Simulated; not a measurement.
# Rb2Cl6Re, PBE: a self-consistent calculation at fixed positions

Program: an electronic-structure code (development build), plane waves with its own PAW datasets. The cell is a known structure type with other elements put in, then strained and with its atoms displaced. It was generated, and needn't be a real material.

## Input

Lengths are in Å, energies in eV and positions fractional. Keys for the starting density, mixing and convergence are left out.

```yaml
crystal:
  lattice:
    - [0.009138, 5.191128, 5.142517]
    - [5.143711, -0.011432, 5.163087]
    - [5.125156, 5.193143, 0.007123]
  atoms:
    - { symbol: Rb, position: [0.258418, 0.236531, 0.238086] }
    - { symbol: Rb, position: [0.747262, 0.757627, 0.745204] }
    - { symbol: Cl, position: [0.752596, 0.200934, 0.281124] }
    - { symbol: Cl, position: [0.249612, 0.776225, 0.234581] }
    - { symbol: Cl, position: [0.226554, 0.778918, 0.750169] }
    - { symbol: Cl, position: [0.812364, 0.23719, 0.727873] }
    - { symbol: Cl, position: [0.228878, 0.222058, 0.77777] }
    - { symbol: Cl, position: [0.78712, 0.746981, 0.254773] }
    - { symbol: Re, position: [0.014604, 0.03007, 0.945564] }
kpoints:
  mp_grid: { grid: [3, 3, 3], shift: [0.0, 0.5, 0.0] }
magnetization:
  spin_polarized: false
scf:
  occupations: { method: fermi_dirac }
  lower_state_search: "off"
hamiltonian:
  pseudopotentials: { kind: paw }
  xc: pbe
basis:
  ecutwfc: 420
```

## Result

- Free energy: -23889.2461 eV per cell, -2654.3607 eV per atom (its zero depends on the PAW datasets)
- Energy extrapolated to zero smearing: -23889.0609 eV per cell
- Valence electrons: 75
- k-points at the start of the run: 14
- Spin: not polarised

Electrons near each atom are the smooth valence density's integral over a sphere (radii in Å: Rb 1.40, Cl 1.28, Re 1.40). The spheres may overlap, only waves up to 11 Å⁻¹ are summed, and the values aren't ionic charges.

| Atom | Electrons |
|---|---|
| Rb 1 | 7.43 |
| Rb 2 | 7.43 |
| Cl 3 | 6.16 |
| Cl 4 | 6.16 |
| Cl 5 | 6.26 |
| Cl 6 | 6.35 |
| Cl 7 | 6.42 |
| Cl 8 | 6.16 |
| Re 9 | 13.73 |

Long-wave Fourier components of the smooth valence density, as its integral over the cell times exp(-iG·r), in electrons:

| h k l | d, Å | Re | Im |
|---|---|---|---|
| 0 1 0 | 5.976 | 18.5 | -1.88 |
| 1 1 1 | 5.959 | 15.3 | 0.45 |
| 0 0 1 | 5.947 | 11.5 | 3.77 |
| 1 0 0 | 5.944 | 17.3 | -1.54 |
| 1 0 1 | 5.198 | 9.31 | 1.28 |
| 1 1 0 | 5.149 | 9.28 | -5.01 |
| 0 1 1 | 5.130 | 9.72 | 2.07 |
| 0 1 -1 | 3.663 | 9.53 | -4.32 |
| 1 -1 0 | 3.654 | 11.8 | 0.54 |
| 2 1 1 | 3.653 | 12.4 | 4.44 |
| 1 1 2 | 3.648 | 9.99 | 4.22 |
| 1 2 1 | 3.644 | 11.6 | -3.08 |
| 1 0 -1 | 3.624 | 9.84 | -9.34 |
| 1 -1 1 | 3.133 | 7.50 | 3.50 |

This state isn't known to be the ground state.
